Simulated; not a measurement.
# MnO5H2ZrSr, r2SCAN: a self-consistent calculation at fixed positions

Program: an electronic-structure code (development build), plane waves with its own PAW datasets. The cell is a stack of two films. It was generated, and needn't be a real material.

## Input

Lengths are in Å, energies in eV and positions fractional. Keys for the starting density, mixing and convergence are left out.

```yaml
crystal:
  lattice:
    - [4.354031, -0.003865, -0.025588]
    - [0.003314, -3.73897, 0.004004]
    - [-0.043856, -0.008004, 7.491943]
  atoms:
    - { symbol: Mn, position: [0.174086, 0.899547, 0.173299] }
    - { symbol: O, position: [0.401729, 0.406155, 0.28681] }
    - { symbol: O, position: [0.94853, 0.39842, 0.056739] }
    - { symbol: H, position: [0.614593, 0.407781, 0.289083] }
    - { symbol: H, position: [0.730358, 0.404532, 0.060563] }
    - { symbol: Zr, position: [0.444946, 0.12956, 0.543435] }
    - { symbol: Sr, position: [0.940901, 0.616663, 0.846796] }
    - { symbol: O, position: [0.439381, 0.608896, 0.544327] }
    - { symbol: O, position: [0.948609, 0.110423, 0.544056] }
    - { symbol: O, position: [0.44737, 0.110522, 0.846061] }
kpoints:
  mp_grid: { grid: [4, 5, 3], shift: [0.5, 0.0, 0.5] }
magnetization:
  spin_polarized: true
scf:
  occupations: { method: methfessel_paxton, width: 0.033 }
hamiltonian:
  pseudopotentials: { kind: paw }
  xc: r2scan
basis:
  ecutwfc: 500
```

## Result

- Free energy: -14530.5690 eV per cell, -1453.0569 eV per atom (its zero depends on the PAW datasets)
- Energy extrapolated to zero smearing: -14530.5690 eV per cell
- Valence electrons: 69
- k-points at the start of the run: 30
- Spin: collinear
- Total spin moment of the cell: about 5.0 μB

Electrons near each atom are the smooth valence density's integral over a sphere (radii in Å: Mn 1.40, O 0.95, H 0.66, Zr 1.40, Sr 1.40). The spheres may overlap, only waves up to 11 Å⁻¹ are summed, and the values aren't ionic charges. The spin moments are the program's own, from other spheres that don't overlap.

| Atom | Electrons | Spin moment, μB |
|---|---|---|
| Mn 1 | 13.70 | 4.27 |
| O 2 | 5.94 | 0.02 |
| O 3 | 6.10 | 0.02 |
| H 4 | 1.18 | 0.00 |
| H 5 | 1.12 | 0.00 |
| Zr 6 | 10.83 | 0.00 |
| Sr 7 | 8.82 | 0.00 |
| O 8 | 5.98 | 0.02 |
| O 9 | 5.66 | 0.03 |
| O 10 | 5.57 | 0.06 |

Long-wave Fourier components of the smooth valence density, as its integral over the cell times exp(-iG·r), in electrons:

| h k l | d, Å | Re | Im |
|---|---|---|---|
| 0 0 1 | 7.492 | -2.03 | -3.06 |
| 1 0 0 | 4.354 | -0.78 | -13.5 |
| 1 0 -1 | 3.784 | 25.1 | 3.99 |
| 0 0 2 | 3.746 | 3.88 | -9.47 |
| 1 0 1 | 3.745 | 4.28 | -2.41 |
| 0 1 0 | 3.739 | 4.38 | -4.45 |
| 0 1 1 | 3.348 | -0.87 | 4.64 |
| 0 1 -1 | 3.343 | -5.77 | 6.22 |
| 1 0 -2 | 2.856 | 6.08 | 12.2 |
| 1 1 0 | 2.839 | 3.95 | -1.67 |
| 1 -1 0 | 2.834 | -3.40 | -14.4 |
| 1 0 2 | 2.823 | -6.58 | 1.03 |
| 1 1 -1 | 2.660 | -2.42 | 9.83 |
| 1 -1 -1 | 2.659 | -6.75 | -6.03 |

This state isn't known to be the ground state.
